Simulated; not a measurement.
# Eu2N2As2C, PBE: a self-consistent calculation at fixed positions

Program: an electronic-structure code (development build), plane waves with its own PAW datasets. The cell is a known structure type with other elements put in, at an estimated volume. It was generated, and needn't be a real material.

## Input

Lengths are in Å, energies in eV and positions fractional. Keys for the starting density, mixing and convergence are left out.

```yaml
crystal:
  lattice:
    - [0.0, 4.06919592, 0.0]
    - [4.62725628, -2.03459796, 0.0]
    - [0.96721201, 0.0, -6.88035498]
  atoms:
    - { symbol: Eu, position: [0.31846, 0.63692, 0.26961] }
    - { symbol: Eu, position: [0.68154, 0.36308, 0.73039] }
    - { symbol: "N", position: [0.1163, 0.2326, 0.5527] }
    - { symbol: "N", position: [0.8837, 0.7674, 0.4473] }
    - { symbol: As, position: [0.3705, 0.741, 0.8504] }
    - { symbol: As, position: [0.6295, 0.259, 0.1496] }
    - { symbol: C, position: [0.0, 0.0, 0.5] }
kpoints:
  mp_grid: { grid: [5, 4, 3], shift: [0.0, 0.0, 0.0] }
magnetization:
  spin_polarized: true
scf:
  occupations: { method: fermi_dirac }
hamiltonian:
  pseudopotentials: { kind: paw }
  xc: pbe
basis:
  ecutwfc: 420
```

## Result

- Free energy: -28267.0221 eV per cell, -4038.1460 eV per atom (its zero depends on the PAW datasets)
- Energy extrapolated to zero smearing: -28266.8948 eV per cell
- Valence electrons: 78
- k-points at the start of the run: 31 (the crystal's symmetry wasn't imposed)
- Spin: collinear
- Total spin moment of the cell: about 0.0 μB

Electrons near each atom are the smooth valence density's integral over a sphere (radii in Å: Eu 1.40, N 1.02, As 1.40, C 1.06). The spheres may overlap, only waves up to 11 Å⁻¹ are summed, and the values aren't ionic charges. The spin moments are the program's own, from other spheres that don't overlap.

| Atom | Electrons | Spin moment, μB |
|---|---|---|
| Eu 1 | 14.85 | 6.31 |
| Eu 2 | 14.85 | -6.32 |
| N 3 | 5.48 | 0.01 |
| N 4 | 5.48 | -0.01 |
| As 5 | 14.00 | 0.09 |
| As 6 | 14.00 | -0.09 |
| C 7 | 5.58 | 0.00 |

Long-wave Fourier components of the smooth valence density, as its integral over the cell times exp(-iG·r), in electrons:

| h k l | d, Å | Re | Im |
|---|---|---|---|
| 0 0 1 | 6.880 | 0.30 | 0.00 |
| 0 1 0 | 4.582 | -14.3 | 0.00 |
| 0 1 1 | 4.085 | -0.88 | 0.00 |
| 1 0 0 | 3.719 | -16.6 | 0.00 |
| 1 -1 0 | 3.719 | -16.6 | 0.00 |
| 0 1 -1 | 3.590 | -3.44 | 0.00 |
| 0 0 2 | 3.440 | -19.1 | 0.00 |
| 1 0 1 | 3.352 | -20.2 | 0.00 |
| 1 -1 -1 | 3.352 | -20.2 | 0.00 |
| 1 0 -1 | 3.197 | -10.4 | 0.00 |
| 1 -1 1 | 3.197 | -10.4 | 0.00 |
| 0 1 2 | 2.956 | -11.6 | 0.00 |
| 1 0 2 | 2.600 | 29.8 | 0.00 |
| 1 -1 -2 | 2.600 | 29.8 | 0.00 |

This state isn't known to be the ground state.
